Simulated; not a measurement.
# I4Zn4O16H4, PBE: a self-consistent calculation at fixed positions

Program: an electronic-structure code (development build), plane waves with its own PAW datasets. The cell is a slab in vacuum. It was generated, and needn't be a real material.

## Input

Lengths are in Å, energies in eV and positions fractional. Keys for the starting density, mixing and convergence are left out.

```yaml
crystal:
  lattice:
    - [6.0449, 0.0, 0.0]
    - [0.122411, 4.734791, 0.0]
    - [0.0, 0.0, 22.445725]
  atoms:
    - { symbol: I, position: [0.650611, 0.104015, 0.154163] }
    - { symbol: I, position: [0.646273, 0.577952, 0.394933] }
    - { symbol: I, position: [0.157329, 0.571175, 0.202345] }
    - { symbol: I, position: [0.152695, 0.10136, 0.449078] }
    - { symbol: Zn, position: [0.893732, 0.593886, 0.058577] }
    - { symbol: Zn, position: [0.913983, 0.083247, 0.301613] }
    - { symbol: Zn, position: [0.419458, 0.601235, 0.059944] }
    - { symbol: Zn, position: [0.396428, 0.095842, 0.301664] }
    - { symbol: O, position: [0.647266, 0.885364, 0.084612] }
    - { symbol: O, position: [0.658665, 0.370064, 0.335375] }
    - { symbol: O, position: [0.165542, 0.8574, 0.03388] }
    - { symbol: O, position: [0.151267, 0.382845, 0.272793] }
    - { symbol: O, position: [0.433626, 0.348163, 0.12712] }
    - { symbol: O, position: [0.451063, 0.826895, 0.378606] }
    - { symbol: O, position: [0.925313, 0.80675, 0.227383] }
    - { symbol: O, position: [0.943527, 0.309123, 0.471705] }
    - { symbol: O, position: [0.42854, 0.872651, 0.131837] }
    - { symbol: O, position: [0.442989, 0.373131, 0.373599] }
    - { symbol: O, position: [0.954497, 0.368015, 0.218303] }
    - { symbol: O, position: [0.941897, 0.856319, 0.474263] }
    - { symbol: O, position: [0.145821, 0.444047, 0.100957] }
    - { symbol: O, position: [0.161737, 0.918392, 0.346895] }
    - { symbol: O, position: [0.634234, 0.435965, 0.012136] }
    - { symbol: O, position: [0.656638, 0.904066, 0.264172] }
    - { symbol: H, position: [0.146279, 0.322924, 0.139311] }
    - { symbol: H, position: [0.127735, 0.835497, 0.387579] }
    - { symbol: H, position: [0.638081, 0.79752, 0.221934] }
    - { symbol: H, position: [0.638051, 0.331721, 0.461623] }
kpoints:
  mp_grid: { grid: [3, 4, 1], shift: [0.0, 0.0, 0.0] }
magnetization:
  spin_polarized: false
scf:
  occupations: { method: fermi_dirac, width: 0.0138 }
  lower_state_search: "off"
hamiltonian:
  pseudopotentials: { kind: paw }
  xc: pbe
basis:
  ecutwfc: 420
```

## Result

- Free energy: -52410.5491 eV per cell, -1871.8053 eV per atom (its zero depends on the PAW datasets)
- Energy extrapolated to zero smearing: -52410.5428 eV per cell
- Valence electrons: 216
- k-points at the start of the run: 7
- Spin: not polarised

Electrons near each atom are the smooth valence density's integral over a sphere (radii in Å: I 1.40, Zn 1.40, O 0.95, H 0.66). The spheres may overlap, only waves up to 11 Å⁻¹ are summed, and the values aren't ionic charges.

| Atom | Electrons |
|---|---|
| I 1 | 16.02 |
| I 2 | 17.60 |
| I 3 | 16.83 |
| I 4 | 16.20 |
| Zn 5 | 11.48 |
| Zn 6 | 11.60 |
| Zn 7 | 12.23 |
| Zn 8 | 11.68 |
| O 9 | 5.71 |
| O 10 | 6.03 |
| O 11 | 5.39 |
| O 12 | 5.83 |
| O 13 | 5.81 |
| O 14 | 5.96 |
| O 15 | 5.77 |
| O 16 | 5.85 |
| O 17 | 5.76 |
| O 18 | 6.05 |
| O 19 | 6.04 |
| O 20 | 5.63 |
| O 21 | 5.81 |
| O 22 | 5.85 |
| O 23 | 5.48 |
| O 24 | 5.78 |
| H 25 | 0.98 |
| H 26 | 0.99 |
| H 27 | 0.83 |
| H 28 | 0.57 |

Long-wave Fourier components of the smooth valence density, as its integral over the cell times exp(-iG·r), in electrons:

| h k l | d, Å | Re | Im |
|---|---|---|---|
| 0 0 1 | 22.446 | 2.88 | -140 |
| 0 0 2 | 11.223 | -4.40 | -1.01 |
| 0 0 3 | 7.482 | 4.44 | -46.9 |
| 1 0 0 | 6.043 | -1.75 | -1.04 |
| 1 0 1 | 5.835 | -14.9 | 6.64 |
| 1 0 -1 | 5.835 | -12.3 | -1.25 |
| 0 0 4 | 5.611 | -7.13 | -8.12 |
| 1 0 2 | 5.321 | -1.37 | 1.02 |
| 1 0 -2 | 5.321 | -0.49 | 0.85 |
| 0 1 0 | 4.735 | -4.05 | -0.53 |
| 1 0 3 | 4.701 | -19.3 | 28.4 |
| 1 0 -3 | 4.701 | -20.9 | -19.2 |
| 0 1 1 | 4.633 | -27.0 | 14.9 |
| 0 1 -1 | 4.633 | -18.1 | 19.7 |

This state isn't known to be the ground state.
